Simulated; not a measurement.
# Zn2Cr4S8, PBE: a self-consistent calculation at fixed positions

Program: an electronic-structure code (development build), plane waves with its own PAW datasets. The cell is strained, with displaced atoms. It was generated, and needn't be a real material.

## Input

Lengths are in Å, energies in eV and positions fractional. Keys for the starting density, mixing and convergence are left out.

```yaml
crystal:
  lattice:
    - [0.015574, 4.814658, 4.813928]
    - [4.853879, 0.01311, 4.816392]
    - [4.82941, 4.792653, 0.037579]
  atoms:
    - { symbol: Zn, position: [0.127394, 0.162595, 0.0982] }
    - { symbol: Zn, position: [0.907877, 0.864254, 0.873574] }
    - { symbol: Cr, position: [0.513353, 0.479806, 0.517469] }
    - { symbol: Cr, position: [0.964082, 0.520668, 0.491323] }
    - { symbol: Cr, position: [0.499881, 0.473045, 0.032304] }
    - { symbol: Cr, position: [0.501155, 0.989518, 0.478448] }
    - { symbol: S, position: [0.263988, 0.250378, 0.264917] }
    - { symbol: S, position: [0.26502, 0.738557, 0.757334] }
    - { symbol: S, position: [0.256676, 0.280753, 0.729724] }
    - { symbol: S, position: [0.749967, 0.297107, 0.74516] }
    - { symbol: S, position: [0.720654, 0.250305, 0.263718] }
    - { symbol: S, position: [0.751381, 0.735969, 0.741688] }
    - { symbol: S, position: [0.277816, 0.716036, 0.244734] }
    - { symbol: S, position: [0.730799, 0.714249, 0.306944] }
kpoints:
  mp_grid: { grid: [3, 3, 3], shift: [0.5, 0.5, 0.5] }
magnetization:
  spin_polarized: false
scf:
  occupations: { method: fermi_dirac }
  lower_state_search: "off"
hamiltonian:
  pseudopotentials: { kind: paw }
  xc: pbe
basis:
  ecutwfc: 420
```

## Result

- Free energy: -27369.5886 eV per cell, -1954.9706 eV per atom (its zero depends on the PAW datasets)
- Energy extrapolated to zero smearing: -27369.2837 eV per cell
- Valence electrons: 128
- k-points at the start of the run: 14
- Spin: not polarised

Electrons near each atom are the smooth valence density's integral over a sphere (radii in Å: Zn 1.40, Cr 1.40, S 1.32). The spheres may overlap, only waves up to 11 Å⁻¹ are summed, and the values aren't ionic charges.

| Atom | Electrons |
|---|---|
| Zn 1 | 11.89 |
| Zn 2 | 11.80 |
| Cr 3 | 13.98 |
| Cr 4 | 14.20 |
| Cr 5 | 14.07 |
| Cr 6 | 13.85 |
| S 7 | 5.70 |
| S 8 | 5.71 |
| S 9 | 5.65 |
| S 10 | 5.71 |
| S 11 | 5.64 |
| S 12 | 5.47 |
| S 13 | 5.47 |
| S 14 | 5.92 |

Long-wave Fourier components of the smooth valence density, as its integral over the cell times exp(-iG·r), in electrons:

| h k l | d, Å | Re | Im |
|---|---|---|---|
| 1 1 1 | 5.579 | 13.0 | 5.93 |
| 0 1 0 | 5.558 | -16.7 | -2.21 |
| 1 0 0 | 5.555 | -11.8 | 1.99 |
| 0 0 1 | 5.521 | -11.6 | -1.69 |
| 0 1 1 | 4.834 | -1.49 | -3.53 |
| 1 0 1 | 4.797 | 3.84 | -1.49 |
| 1 1 0 | 4.796 | -1.08 | 0.08 |
| 1 2 1 | 3.419 | -18.2 | 4.30 |
| 1 -1 0 | 3.408 | 17.9 | -7.36 |
| 2 1 1 | 3.404 | -18.0 | 5.73 |
| 1 1 2 | 3.402 | -17.6 | -9.87 |
| 1 0 -1 | 3.390 | 18.1 | -11.1 |
| 0 1 -1 | 3.379 | 18.1 | -4.73 |
| 1 2 2 | 2.918 | -28.3 | -0.88 |

This state isn't known to be the ground state.
